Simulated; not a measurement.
# NiTe2, PBEsol with spin-orbit coupling: a self-consistent calculation at fixed positions

Program: an electronic-structure code (development build), plane waves with its own PAW datasets. The cell matches entry 9009113 of the Crystallography Open Database, at 0.984 times its volume per atom.

## Input

Lengths are in Å, energies in eV and positions fractional. Keys for the starting density, mixing and convergence are left out.

```yaml
crystal:
  lattice:
    - [3.84019167, 0.0, 0.0]
    - [-1.92009584, 3.32569948, 0.0]
    - [0.0, 0.0, 5.26845255]
  atoms:
    - { symbol: Ni, position: [0.0, 0.0, 0.0], spin: 2, spin_axis: [1.0, 0.0, 0.0] }
    - { symbol: Te, position: [0.33333, 0.66667, 0.25] }
    - { symbol: Te, position: [0.66667, 0.33333, 0.75] }
kpoints:
  mp_grid: { grid: [5, 5, 4], shift: [0.0, 0.0, 0.0] }
magnetization:
  noncollinear: true
  spin_orbit: true
scf:
  occupations: { method: cold, width: 0.0796 }
hamiltonian:
  pseudopotentials: { kind: paw_fr }
  xc: pbesol
basis:
  ecutwfc: 420
```

## Result

- Free energy: -19614.3715 eV per cell, -6538.1238 eV per atom (its zero depends on the PAW datasets)
- Energy extrapolated to zero smearing: -19614.3696 eV per cell
- Valence electrons: 50
- k-points at the start of the run: 33
- Spin: spinor wavefunctions, with every site's spin moment under 0.01 μB

Electrons near each atom are the smooth valence density's integral over a sphere (radii in Å: Ni 1.38, Te 1.40). The spheres may overlap, only waves up to 11 Å⁻¹ are summed, and the values aren't ionic charges.

| Atom | Electrons |
|---|---|
| Ni 1 | 17.87 |
| Te 2 | 14.12 |
| Te 3 | 14.12 |

Long-wave Fourier components of the smooth valence density, as its integral over the cell times exp(-iG·r), in electrons:

| h k l | d, Å | Re | Im |
|---|---|---|---|
| 0 0 1 | 5.269 | 16.3 | 0.00 |
| 1 0 0 | 3.326 | 4.11 | 0.00 |
| 1 -1 0 | 3.326 | 4.11 | 0.00 |
| 0 1 0 | 3.326 | 4.11 | 0.00 |
| 1 0 1 | 2.812 | -2.13 | 0.00 |
| 1 0 -1 | 2.812 | 28.4 | 0.00 |
| 1 -1 1 | 2.812 | 28.4 | 0.00 |
| 1 -1 -1 | 2.812 | -2.13 | 0.00 |
| 0 1 1 | 2.812 | 28.4 | 0.00 |
| 0 1 -1 | 2.812 | -2.13 | 0.00 |
| 0 0 2 | 2.634 | -3.87 | 0.00 |
| 1 0 2 | 2.065 | 17.0 | 0.00 |
| 1 0 -2 | 2.065 | 16.9 | 0.00 |
| 1 -1 2 | 2.065 | 16.9 | 0.00 |

This state isn't known to be the ground state.
